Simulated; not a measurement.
# Cu, a composed functional: a self-consistent calculation at fixed positions

Program: an electronic-structure code (development build), plane waves with its own PAW datasets. The system is an isolated atom, molecule or cluster in a periodic box.

## Input

Lengths are in Å, energies in eV and positions fractional. Keys for the starting density, mixing and convergence are left out.

```yaml
crystal:
  lattice:
    - [8.53017, 0.0, 0.0]
    - [0.0, 10.550126, 0.0]
    - [0.0, 0.0, 11.4268]
  atoms:
    - { symbol: Cu, position: [0.666237, 0.664841, 0.587277] }
kpoints:
  mp_grid: { grid: [1, 1, 1], shift: [0.0, 0.0, 0.0] }
magnetization:
  spin_polarized: false
scf:
  occupations: { method: fermi_dirac }
  lower_state_search: "off"
hamiltonian:
  pseudopotentials: { kind: paw }
  xc: { exchange: rpbe, correlation: lda }
basis:
  ecutwfc: 420
```

## Result

- Free energy: -6660.2244 eV per cell, -6660.2244 eV per atom (its zero depends on the PAW datasets)
- Energy extrapolated to zero smearing: -6660.1435 eV per cell
- Valence electrons: 19
- k-points at the start of the run: 1
- Spin: not polarised

Electrons near each atom are the smooth valence density's integral over a sphere (radii in Å: Cu 1.40). The spheres may overlap, only waves up to 11 Å⁻¹ are summed, and the values aren't ionic charges.

| Atom | Electrons |
|---|---|
| Cu 1 | 17.89 |

Long-wave Fourier components of the smooth valence density, as its integral over the cell times exp(-iG·r), in electrons:

| h k l | d, Å | Re | Im |
|---|---|---|---|
| 0 0 1 | 11.427 | -15.8 | 9.68 |
| 0 1 0 | 10.550 | -9.43 | 15.9 |
| 1 0 0 | 8.530 | -9.16 | 15.8 |
| 0 1 1 | 7.752 | -0.24 | -18.1 |
| 0 1 -1 | 7.752 | 16.0 | -8.47 |
| 1 0 1 | 6.836 | -0.39 | -17.9 |
| 1 0 -1 | 6.836 | 15.7 | -8.50 |
| 1 1 0 | 6.633 | -8.68 | -15.5 |
| 1 -1 0 | 6.633 | 17.8 | -0.16 |
| 1 1 1 | 5.737 | 15.2 | 8.56 |
| 1 1 -1 | 5.737 | -0.68 | 17.4 |
| 1 -1 1 | 5.737 | -14.8 | 9.22 |
| 1 -1 -1 | 5.737 | -15.0 | -8.96 |
| 0 0 2 | 5.713 | 7.96 | -15.5 |

This state isn't known to be the ground state.
